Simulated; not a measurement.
# Er2Cl2O4H4, r2SCAN: a self-consistent calculation at fixed positions

Program: an electronic-structure code (development build), plane waves with its own PAW datasets. The cell is disordered. It was generated, and needn't be a real material.

## Input

Lengths are in Å, energies in eV and positions fractional. Keys for the starting density, mixing and convergence are left out.

```yaml
crystal:
  lattice:
    - [5.581446, 0.604914, 0.697685]
    - [0.379103, 5.499135, 0.659182]
    - [0.694935, -0.126344, 5.202282]
  atoms:
    - { symbol: Er, position: [0.334156, 0.28816, 0.207049] }
    - { symbol: Er, position: [0.956153, 0.973163, 0.960618] }
    - { symbol: Cl, position: [0.257481, 0.5361, 0.694566] }
    - { symbol: Cl, position: [0.801577, 0.492998, 0.090433] }
    - { symbol: O, position: [0.338978, 0.786089, 0.25058] }
    - { symbol: O, position: [0.927611, 0.384964, 0.623533] }
    - { symbol: H, position: [0.94185, 0.97035, 0.485773] }
    - { symbol: H, position: [0.653282, 0.823246, 0.53209] }
    - { symbol: O, position: [0.522726, 0.964565, 0.808192] }
    - { symbol: O, position: [0.571248, 0.615833, 0.810292] }
    - { symbol: H, position: [0.868582, 0.678149, 0.677898] }
    - { symbol: H, position: [0.793431, 0.180729, 0.400388] }
kpoints:
  mp_grid: { grid: [4, 4, 4], shift: [0.5, 0.5, 0.5] }
magnetization:
  spin_polarized: false
scf:
  occupations: { method: gaussian, width: 0.0173 }
  lower_state_search: standard
hamiltonian:
  pseudopotentials: { kind: paw }
  xc: r2scan
basis:
  ecutwfc: 500
```

## Result

- Free energy: -28686.4579 eV per cell, -2390.5382 eV per atom (its zero depends on the PAW datasets)
- Energy extrapolated to zero smearing: -28686.4500 eV per cell
- Valence electrons: 86
- k-points at the start of the run: 32
- Spin: not polarised

Electrons near each atom are the smooth valence density's integral over a sphere (radii in Å: Er 1.40, Cl 1.28, O 0.95, H 0.66). The spheres may overlap, only waves up to 11 Å⁻¹ are summed, and the values aren't ionic charges.

| Atom | Electrons |
|---|---|
| Er 1 | 19.73 |
| Er 2 | 19.77 |
| Cl 3 | 6.15 |
| Cl 4 | 6.25 |
| O 5 | 5.39 |
| O 6 | 5.43 |
| H 7 | 0.51 |
| H 8 | 0.40 |
| O 9 | 5.37 |
| O 10 | 5.34 |
| H 11 | 0.45 |
| H 12 | 0.50 |

Long-wave Fourier components of the smooth valence density, as the integral over the cell of the density times exp(-iG·r), in electrons:

| h k l | d, Å | Re | Im |
|---|---|---|---|
| 0 1 0 | 5.443 | 2.45 | -6.52 |
| 1 0 0 | 5.399 | 2.86 | -8.13 |
| 0 0 1 | 5.074 | 22.7 | -2.40 |
| 1 0 1 | 4.230 | -9.84 | 12.4 |
| 1 1 0 | 4.204 | 1.78 | 6.16 |
| 0 1 1 | 3.825 | -0.52 | 4.46 |
| 1 1 1 | 3.678 | 16.5 | 13.5 |
| 0 1 -1 | 3.607 | 28.4 | -1.62 |
| 1 -1 0 | 3.546 | 20.1 | 3.84 |
| 1 0 -1 | 3.326 | 22.8 | -4.65 |
| 1 -1 1 | 3.081 | 8.74 | -12.4 |
| 1 1 -1 | 2.924 | 1.88 | -0.79 |
| 1 -1 -1 | 2.759 | 28.2 | 4.19 |
| 0 2 0 | 2.722 | 7.10 | 13.4 |

This state isn't known to be the ground state. Spin polarisation was switched off, and a magnetic state may lie much lower.
